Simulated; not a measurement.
# CeBi2ClS4, PBE +U: a self-consistent calculation at fixed positions

Program: an electronic-structure code (development build), plane waves with its own PAW datasets. The cell is a known structure type with other elements put in, at an estimated volume. It was generated, and needn't be a real material.

## Input

Lengths are in Å, energies in eV and positions fractional. Keys for the starting density, mixing and convergence are left out.

```yaml
crystal:
  lattice:
    - [4.35291836, 0.0, 0.0]
    - [0.0, 4.35291836, 0.0]
    - [0.0, 0.0, 10.04372234]
  atoms:
    - { symbol: Ce, position: [0.0, 0.0, 0.0] }
    - { symbol: Bi, position: [0.5, 0.5, 0.7182] }
    - { symbol: Bi, position: [0.5, 0.5, 0.2818] }
    - { symbol: Cl, position: [0.0, 0.0, 0.5] }
    - { symbol: S, position: [0.5, 0.0, 0.842] }
    - { symbol: S, position: [0.0, 0.5, 0.842] }
    - { symbol: S, position: [0.5, 0.0, 0.158] }
    - { symbol: S, position: [0.0, 0.5, 0.158] }
kpoints:
  mp_grid: { grid: [4, 4, 2], shift: [0.0, 0.0, 0.0] }
magnetization:
  spin_polarized: true
scf:
  occupations: { method: fermi_dirac }
hamiltonian:
  pseudopotentials: { kind: paw }
  xc: pbe
  hubbard:
    projectors: all-electron-ortho-atomic
    sites: [{ species: Ce, l: f, u_eff: 7.32 }]
basis:
  ecutwfc: 420
```

## Result

- Free energy: -36059.2972 eV per cell, -4507.4121 eV per atom (its zero depends on the PAW datasets)
- Energy extrapolated to zero smearing: -36059.2888 eV per cell
- Valence electrons: 73
- k-points at the start of the run: 12
- Spin: collinear
- Total spin moment of the cell: about 1.0 μB

Electrons near each atom are the smooth valence density's integral over a sphere (radii in Å: Ce 1.40, Bi 1.40, Cl 1.28, S 1.32). The spheres may overlap, only waves up to 11 Å⁻¹ are summed, and the values aren't ionic charges. The spin moments are the program's own, from other spheres that don't overlap.

| Atom | Electrons | Spin moment, μB |
|---|---|---|
| Ce 1 | 9.60 | 0.95 |
| Bi 2 | 12.85 | 0.00 |
| Bi 3 | 12.85 | 0.00 |
| Cl 4 | 6.12 | 0.00 |
| S 5 | 5.65 | -0.01 |
| S 6 | 5.65 | -0.01 |
| S 7 | 5.65 | -0.01 |
| S 8 | 5.65 | -0.01 |

Eigenvalues of the Hubbard occupation matrices (spin up; spin down):

- Ce 1 4f: 0.01 0.01 0.01 0.01 0.01 0.04 0.99; 0.00 0.01 0.01 0.01 0.01 0.01 0.03

Long-wave Fourier components of the smooth valence density, as its integral over the cell times exp(-iG·r), in electrons:

| h k l | d, Å | Re | Im |
|---|---|---|---|
| 0 0 1 | 10.044 | 10.8 | 0.00 |
| 0 0 2 | 5.022 | -14.5 | 0.00 |
| 0 1 0 | 4.353 | -8.45 | 0.00 |
| 1 0 0 | 4.353 | -8.45 | 0.00 |
| 0 1 1 | 3.994 | 5.96 | 0.00 |
| 0 1 -1 | 3.994 | 5.96 | 0.00 |
| 1 0 1 | 3.994 | 5.96 | 0.00 |
| 1 0 -1 | 3.994 | 5.96 | 0.00 |
| 0 0 3 | 3.348 | -1.42 | 0.00 |
| 0 1 2 | 3.289 | 25.2 | 0.00 |
| 0 1 -2 | 3.289 | 25.2 | 0.00 |
| 1 0 2 | 3.289 | 25.2 | 0.00 |
| 1 0 -2 | 3.289 | 25.2 | 0.00 |
| 1 1 0 | 3.078 | 13.3 | 0.00 |

This state isn't known to be the ground state. An open f shell has many self-consistent states, and a run often ends in a higher one.
